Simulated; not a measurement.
# Tb2Co4B4, PBE: a self-consistent calculation at fixed positions

Program: an electronic-structure code (development build), plane waves with its own PAW datasets. The cell is a known structure type with other elements put in, then strained and with its atoms displaced. It was generated, and needn't be a real material.

## Input

Lengths are in Å, energies in eV and positions fractional. Keys for the starting density, mixing and convergence are left out.

```yaml
crystal:
  lattice:
    - [4.136157, 2.586368, 0.000193]
    - [4.136389, -2.586739, -0.00021]
    - [-0.056673, -2.586975, -5.434121]
  atoms:
    - { symbol: Tb, position: [0.817811, 0.929558, 0.723469] }
    - { symbol: Tb, position: [0.14138, 0.08293, 0.230265] }
    - { symbol: Co, position: [0.572904, 0.463072, 0.7816] }
    - { symbol: Co, position: [0.141656, 0.297245, 0.665362] }
    - { symbol: Co, position: [0.509995, 0.436986, 0.228615] }
    - { symbol: Co, position: [0.779923, 0.749243, 0.305688] }
    - { symbol: B, position: [0.481067, 0.83409, 0.975018] }
    - { symbol: B, position: [0.687535, 0.439303, 0.505504] }
    - { symbol: B, position: [0.521974, 0.131025, 0.039659] }
    - { symbol: B, position: [0.319457, 0.470974, 0.473656] }
kpoints:
  mp_grid: { grid: [5, 5, 4], shift: [0.0, 0.0, 0.5] }
magnetization:
  spin_polarized: false
scf:
  occupations: { method: fermi_dirac }
  lower_state_search: "off"
hamiltonian:
  pseudopotentials: { kind: paw }
  xc: pbe
basis:
  ecutwfc: 420
```

## Result

- Free energy: -41007.1439 eV per cell, -4100.7144 eV per atom (its zero depends on the PAW datasets)
- Energy extrapolated to zero smearing: -41006.3143 eV per cell
- Valence electrons: 118
- k-points at the start of the run: 50
- Spin: not polarised

Electrons near each atom are the smooth valence density's integral over a sphere (radii in Å: Tb 1.40, Co 1.39, B 1.15). The spheres may overlap, only waves up to 11 Å⁻¹ are summed, and the values aren't ionic charges.

| Atom | Electrons |
|---|---|
| Tb 1 | 17.17 |
| Tb 2 | 17.05 |
| Co 3 | 17.37 |
| Co 4 | 17.44 |
| Co 5 | 17.73 |
| Co 6 | 17.63 |
| B 7 | 3.12 |
| B 8 | 4.07 |
| B 9 | 3.40 |
| B 10 | 3.53 |

Long-wave Fourier components of the smooth valence density, as its integral over the cell times exp(-iG·r), in electrons:

| h k l | d, Å | Re | Im |
|---|---|---|---|
| 0 0 1 | 5.434 | -8.77 | -1.98 |
| 1 1 0 | 4.136 | 2.16 | -0.77 |
| 1 0 -1 | 4.075 | -5.65 | -5.41 |
| 0 1 0 | 4.075 | -7.78 | -10.1 |
| 0 1 1 | 4.060 | 12.6 | -3.38 |
| 1 0 0 | 4.059 | -6.30 | 12.2 |
| 1 1 -1 | 3.308 | 22.0 | -2.33 |
| 1 1 1 | 3.275 | 2.16 | -2.64 |
| 1 0 -2 | 2.801 | 18.1 | -2.00 |
| 0 1 -1 | 2.801 | -7.64 | 3.18 |
| 0 1 2 | 2.786 | -14.8 | -0.90 |
| 1 0 1 | 2.785 | -13.4 | 2.72 |
| 0 0 2 | 2.717 | -53.6 | -7.43 |
| 1 -1 -1 | 2.587 | 12.2 | 1.11 |

This state isn't known to be the ground state.
